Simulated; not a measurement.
# Br6Cu4Rb2, PBE: a self-consistent calculation at fixed positions

Program: an electronic-structure code (development build), plane waves with its own PAW datasets. The cell is a slab in vacuum. It was generated, and needn't be a real material.

## Input

Lengths are in Å, energies in eV and positions fractional. Keys for the starting density, mixing and convergence are left out.

```yaml
crystal:
  lattice:
    - [7.913942, 0.0, 0.0]
    - [0.057377, -5.853824, 0.0]
    - [0.0, 0.0, 23.02271936]
  atoms:
    - { symbol: Br, position: [0.550541, 0.733063, 0.4381582] }
    - { symbol: Br, position: [0.256576, 0.216043, 0.55940518] }
    - { symbol: Br, position: [0.801244, 0.253657, 0.36920052] }
    - { symbol: Br, position: [0.018774, 0.686465, 0.63079948] }
    - { symbol: Cu, position: [0.778983, 0.97152, 0.44405787] }
    - { symbol: Cu, position: [0.036942, 0.45536, 0.55589185] }
    - { symbol: Cu, position: [0.030266, 0.953116, 0.55749392] }
    - { symbol: Cu, position: [0.773216, 0.481465, 0.44246418] }
    - { symbol: Rb, position: [0.52887, 0.695174, 0.60593976] }
    - { symbol: Rb, position: [0.279686, 0.23461, 0.39016651] }
    - { symbol: Br, position: [0.048097, 0.731617, 0.45773412] }
    - { symbol: Br, position: [0.76547, 0.208947, 0.54074928] }
kpoints:
  mp_grid: { grid: [3, 3, 1], shift: [0.0, 0.5, 0.0] }
magnetization:
  spin_polarized: false
scf:
  occupations: { method: fermi_dirac, width: 0.0239 }
  lower_state_search: "off"
hamiltonian:
  pseudopotentials: { kind: paw }
  xc: pbe
efield:
  axis: 3
  dipole_correction: true
  amplitude: -0.033
basis:
  ecutwfc: 420
```

## Result

- Free energy: -49742.2047 eV per cell, -4145.1837 eV per atom (its zero depends on the PAW datasets)
- Energy extrapolated to zero smearing: -49742.2047 eV per cell
- Valence electrons: 136
- k-points at the start of the run: 5
- Spin: not polarised

Electrons near each atom are the smooth valence density's integral over a sphere (radii in Å: Br 1.40, Cu 1.40, Rb 1.40). The spheres may overlap, only waves up to 11 Å⁻¹ are summed, and the values aren't ionic charges.

| Atom | Electrons |
|---|---|
| Br 1 | 6.22 |
| Br 2 | 6.24 |
| Br 3 | 6.28 |
| Br 4 | 6.27 |
| Cu 5 | 18.56 |
| Cu 6 | 18.76 |
| Cu 7 | 18.55 |
| Cu 8 | 18.73 |
| Rb 9 | 7.42 |
| Rb 10 | 7.42 |
| Br 11 | 6.12 |
| Br 12 | 6.14 |

Long-wave Fourier components of the smooth valence density, as its integral over the cell times exp(-iG·r), in electrons:

| h k l | d, Å | Re | Im |
|---|---|---|---|
| 0 0 1 | 23.023 | -120 | -0.33 |
| 0 0 2 | 11.511 | 80.0 | 0.36 |
| 1 0 0 | 7.914 | 41.1 | 27.4 |
| 0 0 3 | 7.674 | -32.3 | -0.02 |
| 1 0 1 | 7.484 | -22.3 | -14.9 |
| 1 0 -1 | 7.484 | -53.2 | -35.8 |
| 1 0 2 | 6.521 | 1.66 | 1.34 |
| 1 0 -2 | 6.521 | 56.7 | 38.5 |
| 0 1 0 | 5.854 | -2.82 | 0.75 |
| 0 0 4 | 5.756 | -7.41 | -0.48 |
| 0 1 1 | 5.673 | -7.19 | -2.71 |
| 0 1 -1 | 5.673 | 10.7 | 0.86 |
| 1 0 3 | 5.509 | 16.2 | 10.4 |
| 1 0 -3 | 5.509 | -53.1 | -36.3 |

This state isn't known to be the ground state.
